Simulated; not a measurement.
# F6Rb2KCr, r2SCAN: a self-consistent calculation at fixed positions

Program: an electronic-structure code (development build), plane waves with its own PAW datasets. The cell is a slab in vacuum. It was generated, and needn't be a real material.

## Input

Lengths are in Å, energies in eV and positions fractional. Keys for the starting density, mixing and convergence are left out.

```yaml
crystal:
  lattice:
    - [5.989813, 0.0, 0.0]
    - [-0.145686, -8.838244, 0.0]
    - [0.0, 0.0, 18.86472509]
  atoms:
    - { symbol: F, position: [0.374249, 0.610649, 0.54453156] }
    - { symbol: F, position: [0.597554, 0.392116, 0.46907044] }
    - { symbol: F, position: [0.381689, 0.165286, 0.54173154] }
    - { symbol: F, position: [0.659768, 0.892981, 0.45193743] }
    - { symbol: F, position: [0.107439, 0.877778, 0.45057641] }
    - { symbol: F, position: [0.166523, 0.393871, 0.4777133] }
    - { symbol: Rb, position: [0.867211, 0.656651, 0.54745617] }
    - { symbol: Rb, position: [0.886528, 0.158611, 0.54675904] }
    - { symbol: K, position: [0.38064, 0.896193, 0.54383507] }
    - { symbol: Cr, position: [0.377802, 0.394877, 0.5494236], spin: -4.18 }
kpoints:
  mp_grid: { grid: [3, 2, 1], shift: [0.0, 0.5, 0.0] }
magnetization:
  spin_polarized: true
scf:
  occupations: { method: fermi_dirac }
  lower_state_search: "off"
hamiltonian:
  pseudopotentials: { kind: paw }
  xc: r2scan
efield:
  axis: 3
  dipole_correction: true
basis:
  ecutwfc: 500
```

## Result

- Free energy: -16343.0637 eV per cell, -1634.3064 eV per atom (its zero depends on the PAW datasets)
- Valence electrons: 83
- Spin: collinear
- Total spin moment of the cell: about -3.0 μB

Electrons near each atom are the smooth valence density's integral over a sphere (radii in Å: F 0.96, Rb 1.40, K 1.40, Cr 1.40). The spheres may overlap, only waves up to 11 Å⁻¹ are summed, and the values aren't ionic charges. The spin moments are the program's own, from other spheres that don't overlap.

| Atom | Electrons | Spin moment, μB |
|---|---|---|
| F 1 | 6.73 | -0.02 |
| F 2 | 6.64 | 0.00 |
| F 3 | 6.71 | -0.01 |
| F 4 | 6.56 | 0.30 |
| F 5 | 6.56 | 0.32 |
| F 6 | 6.68 | 0.01 |
| Rb 7 | 7.43 | 0.00 |
| Rb 8 | 7.43 | -0.01 |
| K 9 | 7.94 | 0.00 |
| Cr 10 | 13.53 | -2.49 |

Long-wave Fourier components of the smooth valence density, as its integral over the cell times exp(-iG·r), in electrons:

| h k l | d, Å | Re | Im |
|---|---|---|---|
| 0 0 1 | 18.865 | -78.9 | 8.36 |
| 0 0 2 | 9.432 | 67.5 | -15.0 |
| 0 1 0 | 8.838 | -6.06 | -4.08 |
| 0 1 1 | 8.003 | 8.80 | 0.71 |
| 0 1 -1 | 8.003 | 3.17 | 7.53 |
| 0 1 2 | 6.449 | -10.9 | 1.89 |
| 0 1 -2 | 6.449 | -0.71 | -10.4 |
| 0 0 3 | 6.288 | -50.9 | 18.9 |
| 1 0 0 | 5.989 | -14.5 | -13.7 |
| 1 0 1 | 5.708 | 17.9 | 9.40 |
| 1 0 -1 | 5.708 | 9.81 | 17.0 |
| 0 1 3 | 5.124 | 12.1 | -3.25 |
| 0 1 -3 | 5.124 | -0.89 | 12.2 |
| 1 0 2 | 5.056 | -19.8 | -4.52 |

This state isn't known to be the ground state.
